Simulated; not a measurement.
# Na4Li2Cl10, r2SCAN: a self-consistent calculation at fixed positions

Program: an electronic-structure code (development build), plane waves with its own PAW datasets. The cell is a known structure type with other elements put in, at an estimated volume, with no exact symmetry. It was generated, and needn't be a real material.

## Input

Lengths are in Å, energies in eV and positions fractional. Keys for the starting density, mixing and convergence are left out.

```yaml
crystal:
  lattice:
    - [7.51486591, 0.15580266, 0.04647143]
    - [0.16991638, 6.51233562, -0.10184687]
    - [-0.03722124, -0.15641821, 8.4454658]
  atoms:
    - { symbol: Na, position: [0.486471, 0.020853, 0.18578] }
    - { symbol: Na, position: [0.03103, 0.5077, 0.464889] }
    - { symbol: Na, position: [0.548135, 0.008678, 0.701493] }
    - { symbol: Na, position: [0.885719, 0.541793, 0.917741] }
    - { symbol: Li, position: [0.340111, 0.571219, 0.884061] }
    - { symbol: Li, position: [0.079809, 0.028023, 0.822591] }
    - { symbol: Cl, position: [0.537571, 0.50657, 0.463628] }
    - { symbol: Cl, position: [0.00728, 0.967743, 0.177696] }
    - { symbol: Cl, position: [0.159932, 0.717418, 0.71289] }
    - { symbol: Cl, position: [0.900681, 0.233579, 0.689957] }
    - { symbol: Cl, position: [0.682201, 0.74921, 0.445251] }
    - { symbol: Cl, position: [0.346568, 0.187731, 0.440554] }
    - { symbol: Cl, position: [0.166848, 0.665729, 0.161261] }
    - { symbol: Cl, position: [0.84954, 0.249821, 0.159134] }
    - { symbol: Cl, position: [0.331472, 0.25731, 0.926089] }
    - { symbol: Cl, position: [0.599997, 0.772299, 0.949124] }
kpoints:
  mp_grid: { grid: [3, 3, 2], shift: [0.0, 0.0, 0.5] }
magnetization:
  spin_polarized: false
scf:
  occupations: { method: fermi_dirac, width: 0.0177 }
  lower_state_search: "off"
hamiltonian:
  pseudopotentials: { kind: paw }
  xc: r2scan
basis:
  ecutwfc: 500
```

## Result

- Free energy: -17223.3744 eV per cell, -1076.4609 eV per atom (its zero depends on the PAW datasets)
- Energy extrapolated to zero smearing: -17223.3744 eV per cell
- Valence electrons: 112
- k-points at the start of the run: 9
- Spin: not polarised

Electrons near each atom are the smooth valence density's integral over a sphere (radii in Å: Na 1.40, Li 1.40, Cl 1.28). The spheres may overlap, only waves up to 11 Å⁻¹ are summed, and the values aren't ionic charges.

| Atom | Electrons |
|---|---|
| Na 1 | 8.22 |
| Na 2 | 8.16 |
| Na 3 | 8.19 |
| Na 4 | 8.23 |
| Li 5 | 3.15 |
| Li 6 | 2.85 |
| Cl 7 | 6.29 |
| Cl 8 | 6.22 |
| Cl 9 | 6.29 |
| Cl 10 | 6.26 |
| Cl 11 | 6.35 |
| Cl 12 | 6.20 |
| Cl 13 | 6.21 |
| Cl 14 | 6.23 |
| Cl 15 | 6.27 |
| Cl 16 | 6.27 |

Long-wave Fourier components of the smooth valence density, as its integral over the cell times exp(-iG·r), in electrons:

| h k l | d, Å | Re | Im |
|---|---|---|---|
| 0 0 1 | 8.442 | 2.58 | 1.56 |
| 1 0 0 | 7.508 | 0.16 | -0.10 |
| 0 1 0 | 6.504 | -0.51 | 2.27 |
| 1 0 1 | 5.619 | 2.79 | -0.32 |
| 1 0 -1 | 5.602 | 4.50 | -0.23 |
| 0 1 -1 | 5.240 | 6.61 | 5.79 |
| 0 1 1 | 5.069 | 5.13 | -1.15 |
| 1 1 0 | 5.034 | -19.3 | -0.20 |
| 1 -1 0 | 4.806 | -16.4 | 0.20 |
| 1 1 -1 | 4.371 | 1.26 | 0.68 |
| 1 1 1 | 4.278 | 4.59 | -4.86 |
| 1 -1 1 | 4.227 | -5.01 | -4.26 |
| 0 0 2 | 4.221 | 1.66 | 0.96 |
| 1 -1 -1 | 4.129 | 1.43 | 1.78 |

This state isn't known to be the ground state.
